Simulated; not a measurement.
# PrC2, PBE: a self-consistent calculation at fixed positions

Program: an electronic-structure code (development build), plane waves with its own PAW datasets. The cell is a known structure type with other elements put in, then strained and with its atoms displaced. It was generated, and needn't be a real material.

## Input

Lengths are in Å, energies in eV and positions fractional. Keys for the starting density, mixing and convergence are left out.

```yaml
crystal:
  lattice:
    - [-0.111862, 3.951028, 0.041452]
    - [3.941085, -0.111862, -0.036623]
    - [1.944725, 1.885499, -3.353405]
  atoms:
    - { symbol: Pr, position: [0.0009, 0.987295, 0.011665] }
    - { symbol: C, position: [0.430802, 0.401939, 0.181723] }
    - { symbol: C, position: [0.59522, 0.593508, 0.817193] }
kpoints:
  mp_grid: { grid: [5, 5, 5], shift: [0.5, 0.5, 0.0] }
magnetization:
  spin_polarized: false
scf:
  occupations: { method: fermi_dirac }
  lower_state_search: "off"
hamiltonian:
  pseudopotentials: { kind: paw }
  xc: pbe
basis:
  ecutwfc: 420
```

## Result

- Free energy: -7435.9847 eV per cell, -2478.6616 eV per atom (its zero depends on the PAW datasets)
- Energy extrapolated to zero smearing: -7435.7694 eV per cell
- Valence electrons: 21
- k-points at the start of the run: 63
- Spin: not polarised

Electrons near each atom are the smooth valence density's integral over a sphere (radii in Å: Pr 1.40, C 1.06). The spheres may overlap, only waves up to 11 Å⁻¹ are summed, and the values aren't ionic charges.

| Atom | Electrons |
|---|---|
| Pr 1 | 10.32 |
| C 2 | 4.33 |
| C 3 | 4.33 |

Long-wave Fourier components of the smooth valence density, as its integral over the cell times exp(-iG·r), in electrons:

| h k l | d, Å | Re | Im |
|---|---|---|---|
| 1 0 0 | 3.431 | 1.94 | 0.35 |
| 0 1 1 | 3.421 | 2.00 | -0.04 |
| 1 0 1 | 3.372 | 2.21 | -0.17 |
| 0 1 0 | 3.369 | 2.10 | 0.46 |
| 0 0 1 | 3.355 | 8.38 | -0.47 |
| 1 -1 0 | 2.869 | 9.85 | -0.89 |
| 1 1 1 | 2.711 | 9.06 | -0.27 |
| 1 -1 -1 | 2.210 | 4.69 | -0.19 |
| 1 -1 1 | 2.152 | 3.94 | -0.56 |
| 1 1 0 | 2.110 | 4.05 | 0.13 |
| 1 1 2 | 2.107 | 3.90 | -0.27 |
| 2 0 1 | 1.973 | 4.70 | -0.58 |
| 0 2 1 | 1.968 | 4.71 | 0.27 |
| 1 0 -1 | 1.962 | 2.46 | 0.14 |

This state isn't known to be the ground state.
